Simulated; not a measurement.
# Si2Ni2Ce, a composed functional: a self-consistent calculation at fixed positions

Program: an electronic-structure code (development build), plane waves with its own PAW datasets. The cell is strained, with displaced atoms. It was generated, and needn't be a real material.

## Input

Lengths are in Å, energies in eV and positions fractional. Keys for the starting density, mixing and convergence are left out.

```yaml
crystal:
  lattice:
    - [-0.016127, 3.932768, 0.003929]
    - [3.944094, -0.016127, 0.014743]
    - [1.946482, 1.953656, -4.59526]
  atoms:
    - { symbol: Si, position: [0.39211, 0.3597, 0.237686] }
    - { symbol: Si, position: [0.64266, 0.63569, 0.728514] }
    - { symbol: Ni, position: [0.717398, 0.26443, 0.491379] }
    - { symbol: Ni, position: [0.273109, 0.753942, 0.491487] }
    - { symbol: Ce, position: [0.004279, 0.002827, 0.992577] }
kpoints:
  mp_grid: { grid: [3, 3, 2], shift: [0, 0, 0] }
magnetization:
  spin_polarized: false
scf:
  occupations: { method: fermi_dirac }
hamiltonian:
  pseudopotentials: { kind: paw }
  xc:
    exchange: hjs_pbesol
    correlation: pbesol
    exx: { coeff: 0.28, omega: 0.233 }
basis:
  ecutwfc: 420
```

## Result

The hybrid ran on the mesh above. Its free energy and density were then corrected to a 5×5×4 mesh, by adding the change that a PBEsol run showed between the two meshes.

- Free energy: -19400.7244 eV per cell, -3880.1449 eV per atom (its zero depends on the PAW datasets)
- Valence electrons: 56
- k-points at the start of the run: 10
- Spin: not polarised

Electrons near each atom are the smooth valence density's integral over a sphere (radii in Å: Si 1.40, Ni 1.38, Ce 1.40). The spheres may overlap, only waves up to 11 Å⁻¹ are summed, and the values aren't ionic charges.

| Atom | Electrons |
|---|---|
| Si 1 | 3.99 |
| Si 2 | 3.99 |
| Ni 3 | 18.34 |
| Ni 4 | 18.33 |
| Ce 5 | 9.33 |

Long-wave Fourier components of the smooth valence density, as its integral over the cell times exp(-iG·r), in electrons:

| h k l | d, Å | Re | Im |
|---|---|---|---|
| 0 0 1 | 4.604 | -24.2 | -1.36 |
| 0 1 0 | 3.635 | 2.76 | -0.09 |
| 1 0 0 | 3.619 | -1.66 | -0.05 |
| 0 1 1 | 3.616 | 4.37 | -0.15 |
| 1 0 1 | 3.614 | 8.77 | 0.57 |
| 1 -1 0 | 2.796 | -20.3 | -2.56 |
| 1 1 1 | 2.773 | -20.7 | -0.65 |
| 0 1 -1 | 2.431 | 4.24 | -0.32 |
| 1 0 -1 | 2.422 | 7.54 | -0.45 |
| 1 0 2 | 2.417 | -0.88 | -0.34 |
| 0 1 2 | 2.414 | 2.46 | 0.30 |
| 1 -1 1 | 2.394 | 25.8 | 3.45 |
| 1 -1 -1 | 2.386 | 26.1 | 0.66 |
| 1 1 0 | 2.383 | 26.2 | -0.77 |

This state isn't known to be the ground state.
